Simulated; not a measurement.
# O6Y2CuW, a composed functional: a self-consistent calculation at fixed positions

Program: an electronic-structure code (development build), plane waves with its own PAW datasets. The cell is disordered. It was generated, and needn't be a real material.

## Input

Lengths are in Å, energies in eV and positions fractional. Keys for the starting density, mixing and convergence are left out.

```yaml
crystal:
  lattice:
    - [4.480119, -0.539443, -0.572171]
    - [0.225393, 4.753365, -0.845023]
    - [-0.427647, 0.702855, 5.73342]
  atoms:
    - { symbol: O, position: [0.177349, 0.935553, 0.152695] }
    - { symbol: O, position: [0.1344, 0.208028, 0.540681] }
    - { symbol: "Y", position: [0.747612, 0.864598, 0.338329] }
    - { symbol: "Y", position: [0.237142, 0.416329, 0.064442] }
    - { symbol: O, position: [0.863344, 0.35855, 0.333901] }
    - { symbol: O, position: [0.855418, 0.74528, 0.954642] }
    - { symbol: O, position: [0.060813, 0.53559, 0.587058] }
    - { symbol: O, position: [0.273421, 0.765766, 0.452563] }
    - { symbol: Cu, position: [0.171386, 0.9093, 0.783922] }
    - { symbol: W, position: [0.577955, 0.452107, 0.666723] }
kpoints:
  mp_grid: { grid: [4, 4, 3], shift: [0.0, 0.0, 0.5] }
magnetization:
  spin_polarized: false
scf:
  occupations: { method: fermi_dirac }
  lower_state_search: "off"
hamiltonian:
  pseudopotentials: { kind: paw }
  xc: { exchange: r2scan, correlation: pbesol }
basis:
  ecutwfc: 500
```

## Result

- Free energy: -28184.4727 eV per cell, -2818.4473 eV per atom (its zero depends on the PAW datasets)
- Energy extrapolated to zero smearing: -28184.3691 eV per cell
- Valence electrons: 91
- k-points at the start of the run: 26
- Spin: not polarised

Electrons near each atom are the smooth valence density's integral over a sphere (radii in Å: O 0.95, Y 1.40, Cu 1.40, W 1.40). The spheres may overlap, only waves up to 11 Å⁻¹ are summed, and the values aren't ionic charges.

| Atom | Electrons |
|---|---|
| O 1 | 5.65 |
| O 2 | 5.65 |
| Y 3 | 8.86 |
| Y 4 | 8.80 |
| O 5 | 5.66 |
| O 6 | 5.65 |
| O 7 | 5.69 |
| O 8 | 5.66 |
| Cu 9 | 18.84 |
| W 10 | 12.16 |

Long-wave Fourier components of the smooth valence density, as its integral over the cell times exp(-iG·r), in electrons:

| h k l | d, Å | Re | Im |
|---|---|---|---|
| 0 0 1 | 5.647 | -8.13 | 11.1 |
| 0 1 0 | 4.816 | 0.80 | 12.6 |
| 1 0 0 | 4.437 | 15.9 | -17.4 |
| 1 0 -1 | 3.923 | -9.56 | -5.29 |
| 0 1 -1 | 3.796 | 10.2 | 3.54 |
| 0 1 1 | 3.545 | 1.68 | 5.26 |
| 1 -1 0 | 3.369 | 5.63 | -16.5 |
| 1 0 1 | 3.173 | 13.2 | -3.83 |
| 1 1 0 | 3.166 | 12.1 | -7.79 |
| 1 -1 -1 | 3.052 | -13.2 | -10.1 |
| 1 1 -1 | 3.031 | -7.25 | -8.07 |
| 0 0 2 | 2.824 | -6.14 | -0.38 |
| 1 -1 1 | 2.757 | 25.3 | -2.17 |
| 1 0 -2 | 2.655 | 8.80 | -3.67 |

This state isn't known to be the ground state.
